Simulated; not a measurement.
# F12Zr2V2, PBE +U: a self-consistent calculation at fixed positions

Program: an electronic-structure code (development build), plane waves with its own PAW datasets. The cell matches entry 1532182 of the Crystallography Open Database, at 1.046 times its volume per atom.

## Input

Lengths are in Å, energies in eV and positions fractional. Keys for the starting density, mixing and convergence are left out.

```yaml
crystal:
  lattice:
    - [4.1219493, 4.1219493, 8.2438986]
    - [8.2438986, 4.1219493, 4.1219493]
    - [4.1219493, 8.2438986, 4.1219493]
  atoms:
    - { symbol: F, position: [0.377125, 0.377125, 0.868625], spin: 0.0 }
    - { symbol: F, position: [0.877125, 0.877125, 0.368625], spin: 0.0 }
    - { symbol: F, position: [0.122875, 0.631375, 0.122875], spin: 0.0 }
    - { symbol: F, position: [0.622875, 0.131375, 0.622875], spin: 0.0 }
    - { symbol: F, position: [0.122875, 0.122875, 0.631375], spin: 0.0 }
    - { symbol: F, position: [0.622875, 0.622875, 0.131375], spin: 0.0 }
    - { symbol: F, position: [0.377125, 0.868625, 0.377125], spin: 0.0 }
    - { symbol: F, position: [0.877125, 0.368625, 0.877125], spin: 0.0 }
    - { symbol: F, position: [0.368625, 0.877125, 0.877125], spin: 0.0 }
    - { symbol: F, position: [0.868625, 0.377125, 0.377125], spin: 0.0 }
    - { symbol: F, position: [0.131375, 0.622875, 0.622875], spin: 0.0 }
    - { symbol: F, position: [0.631375, 0.122875, 0.122875], spin: 0.0 }
    - { symbol: Zr, position: [0.0, 0.0, 0.0], spin: 0.0 }
    - { symbol: Zr, position: [0.5, 0.5, 0.5], spin: 0.0 }
    - { symbol: V, position: [0.25, 0.25, 0.25], spin: 2.0 }
    - { symbol: V, position: [0.75, 0.75, 0.75], spin: -2.0 }
kpoints:
  mp_grid: { grid: [4, 4, 4], shift: [0.5, 0.5, 0.5] }
magnetization:
  spin_polarized: true
scf:
  occupations: { method: fermi_dirac }
hamiltonian:
  pseudopotentials: { kind: paw }
  xc: pbe
  hubbard:
    projectors: all-electron-ortho-atomic
    sites: [{ species: V, l: d, u: 2.15, j: 0.42 }]
basis:
  ecutwfc: 420
```

## Result

- Free energy: -23911.7823 eV per cell, -1494.4864 eV per atom (its zero depends on the PAW datasets)
- Energy extrapolated to zero smearing: -23911.7822 eV per cell
- Valence electrons: 134
- k-points at the start of the run: 10
- Spin: collinear
- Total spin moment of the cell: about 0.0 μB

Electrons near each atom are the smooth valence density's integral over a sphere (radii in Å: F 0.96, Zr 1.40, V 1.40). The spheres may overlap, only waves up to 11 Å⁻¹ are summed, and the values aren't ionic charges. The spin moments are the program's own, from other spheres that don't overlap.

| Atom | Electrons | Spin moment, μB |
|---|---|---|
| F 1 | 6.74 | 0.01 |
| F 2 | 6.74 | -0.01 |
| F 3 | 6.74 | 0.01 |
| F 4 | 6.74 | -0.01 |
| F 5 | 6.74 | 0.01 |
| F 6 | 6.74 | -0.01 |
| F 7 | 6.74 | 0.01 |
| F 8 | 6.74 | -0.01 |
| F 9 | 6.74 | -0.01 |
| F 10 | 6.74 | 0.01 |
| F 11 | 6.74 | -0.01 |
| F 12 | 6.74 | 0.01 |
| Zr 13 | 10.39 | 0.00 |
| Zr 14 | 10.39 | 0.00 |
| V 15 | 12.08 | 2.25 |
| V 16 | 12.08 | -2.25 |

Long-wave Fourier components of the smooth valence density, as its integral over the cell times exp(-iG·r), in electrons:

| h k l | d, Å | Re | Im |
|---|---|---|---|
| 2 2 2 | 4.760 | -2.08 | 0.00 |
| 0 1 1 | 4.760 | -2.08 | 0.00 |
| 1 0 1 | 4.760 | -2.08 | 0.00 |
| 1 1 0 | 4.760 | -2.08 | 0.00 |
| 1 1 2 | 4.122 | 59.7 | 0.00 |
| 1 2 1 | 4.122 | 59.7 | 0.00 |
| 2 1 1 | 4.122 | 59.7 | 0.00 |
| 3 2 3 | 2.915 | 5.98 | 0.00 |
| 0 1 -1 | 2.915 | 5.98 | 0.00 |
| 1 0 -1 | 2.915 | 5.98 | 0.00 |
| 1 -1 0 | 2.915 | 5.98 | 0.00 |
| 2 3 3 | 2.915 | 5.98 | 0.00 |
| 3 3 2 | 2.915 | 5.98 | 0.00 |
| 2 1 3 | 2.486 | -5.81 | 0.00 |

This state isn't known to be the ground state.
